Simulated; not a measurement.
# Ca8O2Sb4, a composed functional: a self-consistent calculation at fixed positions

Program: an electronic-structure code (development build), plane waves with its own PAW datasets. The cell is a slab in vacuum. It was generated, and needn't be a real material.

## Input

Lengths are in Å, energies in eV and positions fractional. Keys for the starting density, mixing and convergence are left out.

```yaml
crystal:
  lattice:
    - [4.756835, 0.0, 0.0]
    - [0.010296, 4.75399, 0.0]
    - [0.0, 0.0, 30.74940955]
  atoms:
    - { symbol: Ca, position: [0.738489, 0.786924, 0.36588081] }
    - { symbol: Ca, position: [0.241739, 0.264178, 0.63801202] }
    - { symbol: Ca, position: [0.247774, 0.271182, 0.36780368] }
    - { symbol: Ca, position: [0.753722, 0.759353, 0.63468571] }
    - { symbol: Ca, position: [0.7418, 0.26241, 0.45072787] }
    - { symbol: Ca, position: [0.259197, 0.756794, 0.72357193] }
    - { symbol: Ca, position: [0.764215, 0.260736, 0.27642807] }
    - { symbol: Ca, position: [0.240707, 0.751311, 0.54593383] }
    - { symbol: O, position: [0.735132, 0.224826, 0.36985663] }
    - { symbol: O, position: [0.250726, 0.744394, 0.63926227] }
    - { symbol: Sb, position: [0.260012, 0.752182, 0.29244863] }
    - { symbol: Sb, position: [0.756844, 0.287966, 0.55999044] }
    - { symbol: Sb, position: [0.221554, 0.733733, 0.44329994] }
    - { symbol: Sb, position: [0.736344, 0.252144, 0.70747521] }
kpoints:
  mp_grid: { grid: [4, 4, 1], shift: [0.0, 0.5, 0.0] }
magnetization:
  spin_polarized: false
scf:
  occupations: { method: gaussian, width: 0.011 }
  lower_state_search: "off"
hamiltonian:
  pseudopotentials: { kind: paw }
  xc: { exchange: slater, correlation: pbe }
efield:
  axis: 3
  dipole_correction: true
  amplitude: 0.25
basis:
  ecutwfc: 420
```

## Result

- Free energy: -40232.4574 eV per cell, -2873.7470 eV per atom (its zero depends on the PAW datasets)
- Energy extrapolated to zero smearing: -40232.4574 eV per cell
- Valence electrons: 152
- k-points at the start of the run: 8
- Spin: not polarised

Electrons near each atom are the smooth valence density's integral over a sphere (radii in Å: Ca 1.40, O 0.95, Sb 1.40). The spheres may overlap, only waves up to 11 Å⁻¹ are summed, and the values aren't ionic charges.

| Atom | Electrons |
|---|---|
| Ca 1 | 8.67 |
| Ca 2 | 8.57 |
| Ca 3 | 8.55 |
| Ca 4 | 8.55 |
| Ca 5 | 8.38 |
| Ca 6 | 8.32 |
| Ca 7 | 8.30 |
| Ca 8 | 8.35 |
| O 9 | 5.57 |
| O 10 | 5.54 |
| Sb 11 | 13.13 |
| Sb 12 | 13.15 |
| Sb 13 | 13.16 |
| Sb 14 | 13.16 |

Long-wave Fourier components of the smooth valence density, as its integral over the cell times exp(-iG·r), in electrons:

| h k l | d, Å | Re | Im |
|---|---|---|---|
| 0 0 1 | 30.749 | -92.2 | 0.54 |
| 0 0 2 | 15.375 | -11.9 | 0.01 |
| 0 0 3 | 10.250 | 45.4 | -1.68 |
| 0 0 4 | 7.687 | -9.18 | 2.91 |
| 0 0 5 | 6.150 | -11.8 | -2.00 |
| 0 0 6 | 5.125 | -10.4 | -0.78 |
| 1 0 0 | 4.757 | 0.74 | 0.13 |
| 0 1 0 | 4.754 | -3.61 | 0.26 |
| 1 0 1 | 4.701 | -6.29 | -0.86 |
| 1 0 -1 | 4.701 | 2.67 | 0.21 |
| 0 1 1 | 4.698 | 8.18 | -1.64 |
| 0 1 -1 | 4.698 | -1.17 | 1.27 |
| 1 0 2 | 4.544 | 7.14 | 0.06 |
| 1 0 -2 | 4.544 | -0.50 | 0.85 |

This state isn't known to be the ground state.
